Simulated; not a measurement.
# Br8Au8, PBE: a self-consistent calculation at fixed positions

Program: an electronic-structure code (development build), plane waves with its own PAW datasets. The cell is a slab in vacuum. It was generated, and needn't be a real material.

## Input

Lengths are in Å, energies in eV and positions fractional. Keys for the starting density, mixing and convergence are left out.

```yaml
crystal:
  lattice:
    - [11.866272, 0.0, 0.0]
    - [-0.09615, -4.237317, 0.0]
    - [0.0, 0.0, 20.393429]
  atoms:
    - { symbol: Br, position: [0.12624, 0.280831, 0.184988] }
    - { symbol: Br, position: [0.115894, 0.31982, 0.407445] }
    - { symbol: Br, position: [0.641009, 0.184256, 0.185915] }
    - { symbol: Br, position: [0.617495, 0.279093, 0.396286] }
    - { symbol: Br, position: [0.328712, 0.793583, 0.090481] }
    - { symbol: Br, position: [0.318514, 0.79012, 0.283593] }
    - { symbol: Br, position: [0.85338, 0.72233, 0.074991] }
    - { symbol: Br, position: [0.816492, 0.755752, 0.303491] }
    - { symbol: Au, position: [0.998809, 0.986392, 0.132499] }
    - { symbol: Au, position: [0.949065, 0.013244, 0.335844] }
    - { symbol: Au, position: [0.494277, 0.994127, 0.018741] }
    - { symbol: Au, position: [0.504078, 0.007087, 0.240991] }
    - { symbol: Au, position: [0.006096, 0.499433, 0.028998] }
    - { symbol: Au, position: [0.991929, 0.440961, 0.248418] }
    - { symbol: Au, position: [0.486169, 0.518391, 0.132161] }
    - { symbol: Au, position: [0.451347, 0.489337, 0.348201] }
kpoints:
  mp_grid: { grid: [2, 4, 1], shift: [0.0, 0.0, 0.0] }
magnetization:
  spin_polarized: false
scf:
  occupations: { method: fermi_dirac }
  lower_state_search: "off"
hamiltonian:
  pseudopotentials: { kind: paw }
  xc: pbe
basis:
  ecutwfc: 420
```

## Result

- Free energy: -127452.7980 eV per cell, -7965.7999 eV per atom (its zero depends on the PAW datasets)
- Energy extrapolated to zero smearing: -127452.6764 eV per cell
- Valence electrons: 208
- k-points at the start of the run: 6
- Spin: not polarised

Electrons near each atom are the smooth valence density's integral over a sphere (radii in Å: Br 1.40, Au 1.40). The spheres may overlap, only waves up to 11 Å⁻¹ are summed, and the values aren't ionic charges.

| Atom | Electrons |
|---|---|
| Br 1 | 6.67 |
| Br 2 | 5.92 |
| Br 3 | 6.55 |
| Br 4 | 6.06 |
| Br 5 | 6.13 |
| Br 6 | 6.14 |
| Br 7 | 6.36 |
| Br 8 | 6.80 |
| Au 9 | 18.08 |
| Au 10 | 18.24 |
| Au 11 | 17.61 |
| Au 12 | 18.11 |
| Au 13 | 17.80 |
| Au 14 | 18.04 |
| Au 15 | 17.78 |
| Au 16 | 17.82 |

Long-wave Fourier components of the smooth valence density, as its integral over the cell times exp(-iG·r), in electrons:

| h k l | d, Å | Re | Im |
|---|---|---|---|
| 0 0 1 | 20.393 | 45.3 | -143 |
| 1 0 0 | 11.863 | 1.16 | -1.27 |
| 1 0 1 | 10.254 | 0.94 | -4.63 |
| 1 0 -1 | 10.254 | 0.36 | -0.70 |
| 0 0 2 | 10.197 | -28.4 | -17.7 |
| 1 0 2 | 7.733 | -5.17 | -4.89 |
| 1 0 -2 | 7.733 | 2.21 | -0.81 |
| 0 0 3 | 6.798 | 34.2 | -18.2 |
| 2 0 0 | 5.932 | 114 | 19.5 |
| 1 0 3 | 5.898 | -1.83 | 2.79 |
| 1 0 -3 | 5.898 | 4.72 | 3.88 |
| 2 0 1 | 5.696 | 53.0 | -71.5 |
| 2 0 -1 | 5.696 | 22.1 | 77.0 |
| 2 0 2 | 5.127 | -17.4 | -24.3 |

This state isn't known to be the ground state.
